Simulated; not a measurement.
# AuIr3Mg2, a composed functional: a self-consistent calculation at fixed positions

Program: an electronic-structure code (development build), plane waves with its own PAW datasets. The cell is a known structure type with other elements put in, at an estimated volume. It was generated, and needn't be a real material.

## Input

Lengths are in Å, energies in eV and positions fractional. Keys for the starting density, mixing and convergence are left out.

```yaml
crystal:
  lattice:
    - [5.676518, 0.0, 0.0]
    - [-2.838259, 4.91601, 0.0]
    - [0.0, 0.0, 3.191057]
  atoms:
    - { symbol: Au, position: [0.0, 0.0, 0.0] }
    - { symbol: Ir, position: [0.5, 0.0, 0.5] }
    - { symbol: Ir, position: [0.5, 0.5, 0.5] }
    - { symbol: Ir, position: [0.0, 0.5, 0.5] }
    - { symbol: Mg, position: [0.3333, 0.6667, 0.0] }
    - { symbol: Mg, position: [0.6666, 0.3333, 0.0] }
kpoints:
  mp_grid: { grid: [4, 4, 6], shift: [0.0, 0.0, 0.0] }
magnetization:
  spin_polarized: false
scf:
  occupations: { method: fermi_dirac }
  lower_state_search: "off"
hamiltonian:
  pseudopotentials: { kind: paw }
  xc: { exchange: { b88: 0.32, pbe: 0.68 }, correlation: pbe }
basis:
  ecutwfc: 420
```

## Result

- Free energy: -52847.7001 eV per cell, -8807.9500 eV per atom (its zero depends on the PAW datasets)
- Energy extrapolated to zero smearing: -52847.6023 eV per cell
- Valence electrons: 90
- k-points at the start of the run: 28
- Spin: not polarised

Electrons near each atom are the smooth valence density's integral over a sphere (radii in Å: Au 1.40, Ir 1.40, Mg 1.40). The spheres may overlap, only waves up to 11 Å⁻¹ are summed, and the values aren't ionic charges.

| Atom | Electrons |
|---|---|
| Au 1 | 17.56 |
| Ir 2 | 16.23 |
| Ir 3 | 16.23 |
| Ir 4 | 16.23 |
| Mg 5 | 11.00 |
| Mg 6 | 11.00 |

Long-wave Fourier components of the smooth valence density, as its integral over the cell times exp(-iG·r), in electrons:

| h k l | d, Å | Re | Im |
|---|---|---|---|
| 0 1 0 | 4.916 | -6.68 | 0.00 |
| 1 0 0 | 4.916 | -6.68 | 0.00 |
| 1 -1 0 | 4.916 | -6.68 | 0.00 |
| 0 0 1 | 3.191 | -4.63 | 0.00 |
| 1 1 0 | 2.838 | 15.7 | 0.00 |
| 1 -2 0 | 2.838 | 15.7 | 0.00 |
| 2 -1 0 | 2.838 | 15.7 | 0.01 |
| 0 1 1 | 2.677 | 12.5 | 0.00 |
| 0 1 -1 | 2.677 | 12.5 | 0.00 |
| 1 0 1 | 2.677 | 12.5 | 0.00 |
| 1 0 -1 | 2.677 | 12.5 | 0.00 |
| 1 -1 1 | 2.677 | 12.5 | 0.00 |
| 1 -1 -1 | 2.677 | 12.5 | 0.00 |
| 0 2 0 | 2.458 | 26.8 | 0.00 |

This state isn't known to be the ground state.
